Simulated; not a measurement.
# Sr4Fe2F2Pb6, a composed functional +U: a self-consistent calculation at fixed positions

Program: an electronic-structure code (development build), plane waves with its own PAW datasets. The cell is a known structure type with other elements put in, then strained and with its atoms displaced. It was generated, and needn't be a real material.

## Input

Lengths are in Å, energies in eV and positions fractional. Keys for the starting density, mixing and convergence are left out.

```yaml
crystal:
  lattice:
    - [4.625613, 0.059134, -0.044789]
    - [0.059134, 4.557633, -0.066575]
    - [-0.152618, -0.226854, 15.506091]
  atoms:
    - { symbol: Sr, position: [0.253838, 0.256304, 0.119673] }
    - { symbol: Sr, position: [0.751108, 0.747947, 0.87533] }
    - { symbol: Sr, position: [0.239351, 0.248127, 0.395254] }
    - { symbol: Sr, position: [0.74559, 0.75321, 0.600089] }
    - { symbol: Fe, position: [0.746542, 0.743386, 0.271361] }
    - { symbol: Fe, position: [0.248821, 0.255518, 0.726794] }
    - { symbol: F, position: [0.746349, 0.745986, 0.068858] }
    - { symbol: F, position: [0.248399, 0.248316, 0.933522] }
    - { symbol: Pb, position: [0.247574, 0.751027, 0.247113] }
    - { symbol: Pb, position: [0.759051, 0.258597, 0.244189] }
    - { symbol: Pb, position: [0.748247, 0.244785, 0.75253] }
    - { symbol: Pb, position: [0.25, 0.74372, 0.754803] }
    - { symbol: Pb, position: [0.749172, 0.750582, 0.420686] }
    - { symbol: Pb, position: [0.240928, 0.250937, 0.578869] }
kpoints:
  mp_grid: { grid: [4, 4, 2], shift: [0.5, 0.5, 0.5] }
magnetization:
  spin_polarized: false
scf:
  occupations: { method: fermi_dirac, width: 0.0663 }
  lower_state_search: "off"
hamiltonian:
  pseudopotentials: { kind: paw }
  xc: { exchange: r2scan, correlation: pbe }
  hubbard:
    projectors: all-electron-ortho-atomic
    sites: [{ species: Fe, l: d, u_eff: 3.54 }]
basis:
  ecutwfc: 500
```

## Result

- Free energy: -96311.8671 eV per cell, -6879.4191 eV per atom (its zero depends on the PAW datasets)
- Energy extrapolated to zero smearing: -96311.8202 eV per cell
- Valence electrons: 170
- k-points at the start of the run: 16
- Spin: not polarised

Electrons near each atom are the smooth valence density's integral over a sphere (radii in Å: Sr 1.40, Fe 1.40, F 0.96, Pb 1.40). The spheres may overlap, only waves up to 11 Å⁻¹ are summed, and the values aren't ionic charges.

| Atom | Electrons |
|---|---|
| Sr 1 | 8.08 |
| Sr 2 | 8.10 |
| Sr 3 | 8.23 |
| Sr 4 | 8.23 |
| Fe 5 | 16.82 |
| Fe 6 | 16.83 |
| F 7 | 6.66 |
| F 8 | 6.67 |
| Pb 9 | 12.49 |
| Pb 10 | 12.52 |
| Pb 11 | 12.49 |
| Pb 12 | 12.51 |
| Pb 13 | 12.34 |
| Pb 14 | 12.34 |

Eigenvalues of the Hubbard occupation matrices (for one spin):

- Fe 5 3d: 0.57 0.65 0.72 0.83 0.90
- Fe 6 3d: 0.59 0.66 0.69 0.83 0.90

Long-wave Fourier components of the smooth valence density, as its integral over the cell times exp(-iG·r), in electrons:

| h k l | d, Å | Re | Im |
|---|---|---|---|
| 0 0 1 | 15.499 | -15.9 | -0.16 |
| 0 0 2 | 7.750 | -51.2 | -0.48 |
| 0 0 3 | 5.166 | 5.58 | -0.15 |
| 1 0 0 | 4.624 | 1.04 | 0.01 |
| 0 1 0 | 4.555 | -1.88 | 0.00 |
| 1 0 -1 | 4.454 | -25.9 | 0.19 |
| 1 0 1 | 4.408 | 24.3 | -0.41 |
| 0 1 -1 | 4.405 | -25.5 | -0.88 |
| 0 1 1 | 4.337 | 24.7 | 0.53 |
| 1 0 -2 | 4.004 | 13.5 | -0.54 |
| 0 1 -2 | 3.977 | 16.3 | -0.69 |
| 1 0 2 | 3.938 | -13.6 | -0.02 |
| 0 1 2 | 3.878 | -13.1 | 0.04 |
| 0 0 4 | 3.875 | 28.7 | -0.49 |

This state isn't known to be the ground state.
